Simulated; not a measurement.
# Sr3OSb, PBE: a self-consistent calculation at fixed positions

Program: an electronic-structure code (development build), plane waves with its own PAW datasets. The cell is a known structure type with other elements put in, at an estimated volume. It was generated, and needn't be a real material.

## Input

Lengths are in Å, energies in eV and positions fractional. Keys for the starting density, mixing and convergence are left out.

```yaml
crystal:
  lattice:
    - [5.194951, 0.0, 0.0]
    - [0.0, 5.194951, 0.0]
    - [0.0, 0.0, 5.194951]
  atoms:
    - { symbol: Sr, position: [0.0, 0.5, 0.5] }
    - { symbol: Sr, position: [0.5, 0.0, 0.5] }
    - { symbol: Sr, position: [0.5, 0.5, 0.0] }
    - { symbol: O, position: [0.5, 0.5, 0.5] }
    - { symbol: Sb, position: [0.0, 0.0, 0.0] }
kpoints:
  mp_grid: { grid: [4, 4, 4], shift: [0.5, 0.5, 0.5] }
magnetization:
  spin_polarized: false
scf:
  occupations: { method: fermi_dirac }
  lower_state_search: "off"
hamiltonian:
  pseudopotentials: { kind: paw }
  xc: pbe
basis:
  ecutwfc: 420
```

## Result

- Free energy: -17689.7253 eV per cell, -3537.9451 eV per atom (its zero depends on the PAW datasets)
- Energy extrapolated to zero smearing: -17689.6693 eV per cell
- Valence electrons: 51
- k-points at the start of the run: 4
- Spin: not polarised

Electrons near each atom are the smooth valence density's integral over a sphere (radii in Å: Sr 1.40, O 0.95, Sb 1.40). The spheres may overlap, only waves up to 11 Å⁻¹ are summed, and the values aren't ionic charges.

| Atom | Electrons |
|---|---|
| Sr 1 | 8.08 |
| Sr 2 | 8.08 |
| Sr 3 | 8.08 |
| O 4 | 5.60 |
| Sb 5 | 13.10 |

Long-wave Fourier components of the smooth valence density, as its integral over the cell times exp(-iG·r), in electrons:

| h k l | d, Å | Re | Im |
|---|---|---|---|
| 0 0 1 | 5.195 | -0.44 | 0.00 |
| 0 1 0 | 5.195 | -0.44 | 0.00 |
| 1 0 0 | 5.195 | -0.44 | 0.00 |
| 0 1 1 | 3.673 | 9.76 | 0.00 |
| 0 1 -1 | 3.673 | 9.76 | 0.00 |
| 1 0 1 | 3.673 | 9.76 | 0.00 |
| 1 0 -1 | 3.673 | 9.76 | 0.00 |
| 1 1 0 | 3.673 | 9.76 | 0.00 |
| 1 -1 0 | 3.673 | 9.76 | 0.00 |
| 1 1 1 | 2.999 | 18.1 | 0.00 |
| 1 1 -1 | 2.999 | 18.1 | 0.00 |
| 1 -1 1 | 2.999 | 18.1 | 0.00 |
| 1 -1 -1 | 2.999 | 18.1 | 0.00 |
| 0 0 2 | 2.598 | 23.4 | 0.00 |

This state isn't known to be the ground state.
